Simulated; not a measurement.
# Zr2Te2Ge2, a composed functional: a self-consistent calculation at fixed positions

Program: an electronic-structure code (development build), plane waves with its own PAW datasets. The cell is strained, with displaced atoms. It was generated, and needn't be a real material.

## Input

Lengths are in Å, energies in eV and positions fractional. Keys for the starting density, mixing and convergence are left out.

```yaml
crystal:
  lattice:
    - [3.840665, 0.018868, 0.130689]
    - [0.018868, 3.575973, 0.031114]
    - [0.293453, 0.069864, 8.830684]
  atoms:
    - { symbol: Zr, position: [0.97429, 0.516809, 0.243726] }
    - { symbol: Zr, position: [0.518829, 0.970739, 0.751597] }
    - { symbol: Te, position: [0.006116, 0.454077, 0.623255] }
    - { symbol: Te, position: [0.487608, 0.993637, 0.397199] }
    - { symbol: Ge, position: [0.964507, 0.000765, 0.98831] }
    - { symbol: Ge, position: [0.515766, 0.462901, 0.984285] }
kpoints:
  mp_grid: { grid: [3, 3, 1], shift: [0, 0, 0] }
magnetization:
  spin_polarized: false
scf:
  occupations: { method: fermi_dirac }
hamiltonian:
  pseudopotentials: { kind: paw }
  xc:
    exchange: pbe
    correlation: pbe
    exx: [{ coeff: 0.305, omega: 0.722 }, { coeff: 0.073 }]
basis:
  ecutwfc: 420
```

## Result

The hybrid ran on the mesh above. Its free energy and density were then corrected to a 5×5×2 mesh, by adding the change that a PBE run showed between the two meshes.

- Free energy: -30938.6524 eV per cell, -5156.4421 eV per atom (its zero depends on the PAW datasets)
- Valence electrons: 84
- k-points at the start of the run: 5
- Spin: not polarised

Electrons near each atom are the smooth valence density's integral over a sphere (radii in Å: Zr 1.40, Te 1.40, Ge 1.40). The spheres may overlap, only waves up to 11 Å⁻¹ are summed, and the values aren't ionic charges.

| Atom | Electrons |
|---|---|
| Zr 1 | 9.97 |
| Zr 2 | 10.21 |
| Te 3 | 14.37 |
| Te 4 | 14.31 |
| Ge 5 | 13.21 |
| Ge 6 | 13.24 |

Long-wave Fourier components of the smooth valence density, as its integral over the cell times exp(-iG·r), in electrons:

| h k l | d, Å | Re | Im |
|---|---|---|---|
| 0 0 1 | 8.815 | 4.53 | 3.75 |
| 0 0 2 | 4.407 | 9.68 | 3.00 |
| 1 0 0 | 3.834 | -0.30 | 4.35 |
| 1 0 1 | 3.605 | 0.69 | 4.09 |
| 0 1 0 | 3.575 | 0.70 | -3.08 |
| 1 0 -1 | 3.433 | 1.04 | 4.41 |
| 0 1 1 | 3.332 | 0.99 | -0.84 |
| 0 1 -1 | 3.295 | -3.03 | -0.32 |
| 1 0 2 | 2.994 | -2.48 | -18.3 |
| 0 0 3 | 2.938 | 27.1 | 2.90 |
| 1 0 -2 | 2.801 | -2.12 | 19.6 |
| 0 1 2 | 2.799 | 0.15 | 13.4 |
| 0 1 -2 | 2.755 | 4.90 | -20.4 |
| 1 1 0 | 2.627 | -8.56 | -0.47 |

This state isn't known to be the ground state.
